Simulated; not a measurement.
# CaNi2Ge2, a composed functional: a self-consistent calculation at fixed positions

Program: an electronic-structure code (development build), plane waves with its own PAW datasets. The cell is a known structure type with other elements put in, at an estimated volume. It was generated, and needn't be a real material.

## Input

Lengths are in Å, energies in eV and positions fractional. Keys for the starting density, mixing and convergence are left out.

```yaml
crystal:
  lattice:
    - [0.0, 4.239317, 0.0]
    - [4.239317, 0.0, 0.0]
    - [2.119659, 2.119659, -4.894833]
  atoms:
    - { symbol: Ca, position: [0.0, 0.0, 0.0], spin: 0.0 }
    - { symbol: Ni, position: [0.75, 0.25, 0.5], spin: 2.0 }
    - { symbol: Ni, position: [0.25, 0.75, 0.5], spin: 2.0 }
    - { symbol: Ge, position: [0.379, 0.379, 0.242], spin: 0.0 }
    - { symbol: Ge, position: [0.621, 0.621, 0.758], spin: 0.0 }
kpoints:
  mp_grid: { grid: [5, 5, 4], shift: [0, 0, 0] }
magnetization:
  spin_polarized: true
scf:
  occupations: { method: gaussian, width: 0.0149 }
hamiltonian:
  pseudopotentials: { kind: paw }
  xc:
    exchange: pbe
    correlation: pbe
    exx: { coeff: 0.125, omega: 0.268 }
basis:
  ecutwfc: 420
```

## Result

- Free energy: -22087.6641 eV per cell, -4417.5328 eV per atom (its zero depends on the PAW datasets)
- Energy extrapolated to zero smearing: -22087.6640 eV per cell
- Valence electrons: 74
- k-points at the start of the run: 33
- Spin: collinear
- Total spin moment of the cell: about 0.1 μB

Electrons near each atom are the smooth valence density's integral over a sphere (radii in Å: Ca 1.40, Ni 1.38, Ge 1.40). The spheres may overlap, only waves up to 11 Å⁻¹ are summed, and the values aren't ionic charges. The spin moments are the program's own, from other spheres that don't overlap.

| Atom | Electrons | Spin moment, μB |
|---|---|---|
| Ca 1 | 8.44 | 0.00 |
| Ni 2 | 17.69 | 0.04 |
| Ni 3 | 17.69 | 0.04 |
| Ge 4 | 13.19 | 0.00 |
| Ge 5 | 13.19 | 0.00 |

Long-wave Fourier components of the smooth valence density, as its integral over the cell times exp(-iG·r), in electrons:

| h k l | d, Å | Re | Im |
|---|---|---|---|
| 0 0 1 | 4.895 | -23.4 | 0.00 |
| 0 1 0 | 3.890 | -9.18 | 0.00 |
| 0 1 1 | 3.890 | -9.18 | 0.00 |
| 1 0 0 | 3.890 | -9.18 | 0.00 |
| 1 0 1 | 3.890 | -9.18 | 0.00 |
| 1 1 1 | 2.998 | -2.43 | 0.00 |
| 1 -1 0 | 2.998 | -2.43 | 0.00 |
| 0 1 2 | 2.586 | 16.3 | 0.00 |
| 0 1 -1 | 2.586 | 16.3 | 0.00 |
| 1 0 2 | 2.586 | 16.3 | 0.00 |
| 1 0 -1 | 2.586 | 16.3 | 0.00 |
| 1 1 0 | 2.556 | 30.7 | 0.00 |
| 1 1 2 | 2.556 | 30.7 | 0.00 |
| 1 -1 1 | 2.556 | 30.7 | 0.00 |

This state isn't known to be the ground state.
